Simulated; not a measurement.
# Gd2O2Cl2, PBE0: a self-consistent calculation at fixed positions

Program: an electronic-structure code (development build), plane waves with its own PAW datasets. The cell is a known structure type with other elements put in, at an estimated volume. It was generated, and needn't be a real material.

## Input

Lengths are in Å, energies in eV and positions fractional. Keys for the starting density, mixing and convergence are left out.

```yaml
crystal:
  lattice:
    - [4.07330728, 0.0, 0.0]
    - [0.0, 4.07330728, 0.0]
    - [0.0, 0.0, 6.80664659]
  atoms:
    - { symbol: Gd, position: [0.0, 0.5, 0.178], spin: 7.0 }
    - { symbol: Gd, position: [0.5, 0.0, 0.822], spin: -7.0 }
    - { symbol: O, position: [0.0, 0.0, 0.0], spin: 0.0 }
    - { symbol: O, position: [0.5, 0.5, 0.0], spin: 0.0 }
    - { symbol: Cl, position: [0.0, 0.5, 0.635], spin: 0.0 }
    - { symbol: Cl, position: [0.5, 0.0, 0.365], spin: 0.0 }
kpoints:
  mp_grid: { grid: [2, 2, 1], shift: [0, 0, 0] }
magnetization:
  spin_polarized: true
scf:
  occupations: { method: fermi_dirac }
hamiltonian:
  pseudopotentials: { kind: paw }
  xc: pbe0
basis:
  ecutwfc: 420
```

## Result

The hybrid ran on the mesh above. Its free energy and density were then corrected to a 5×5×3 mesh, by adding the change that a PBE run showed between the two meshes.

- Free energy: -21975.5345 eV per cell, -3662.5891 eV per atom (its zero depends on the PAW datasets)
- Valence electrons: 62
- k-points at the start of the run: 3
- Spin: collinear
- Total spin moment of the cell: about 0.0 μB

Electrons near each atom are the smooth valence density's integral over a sphere (radii in Å: Gd 1.40, O 0.95, Cl 1.28). The spheres may overlap, only waves up to 11 Å⁻¹ are summed, and the values aren't ionic charges. The spin moments are the program's own, from other spheres that don't overlap.

| Atom | Electrons | Spin moment, μB |
|---|---|---|
| Gd 1 | 15.54 | 6.90 |
| Gd 2 | 15.54 | -6.90 |
| O 3 | 5.72 | 0.00 |
| O 4 | 5.72 | 0.00 |
| Cl 5 | 6.26 | 0.00 |
| Cl 6 | 6.26 | 0.00 |

Long-wave Fourier components of the smooth valence density, as its integral over the cell times exp(-iG·r), in electrons:

| h k l | d, Å | Re | Im |
|---|---|---|---|
| 0 0 1 | 6.807 | 17.2 | 0.00 |
| 0 1 1 | 3.495 | 0.00 | 14.5 |
| 0 1 -1 | 3.495 | 0.00 | -14.5 |
| 1 0 1 | 3.495 | 0.00 | -14.5 |
| 1 0 -1 | 3.495 | 0.00 | 14.5 |
| 0 0 2 | 3.403 | -5.15 | 0.00 |
| 1 1 0 | 2.880 | -17.7 | 0.00 |
| 1 -1 0 | 2.880 | -17.7 | 0.00 |
| 1 1 1 | 2.653 | 4.16 | 0.00 |
| 1 1 -1 | 2.653 | 4.16 | 0.00 |
| 1 -1 1 | 2.653 | 4.16 | 0.00 |
| 1 -1 -1 | 2.653 | 4.16 | 0.00 |
| 0 1 2 | 2.612 | 0.00 | 20.0 |
| 0 1 -2 | 2.612 | 0.00 | -20.0 |

This state isn't known to be the ground state.
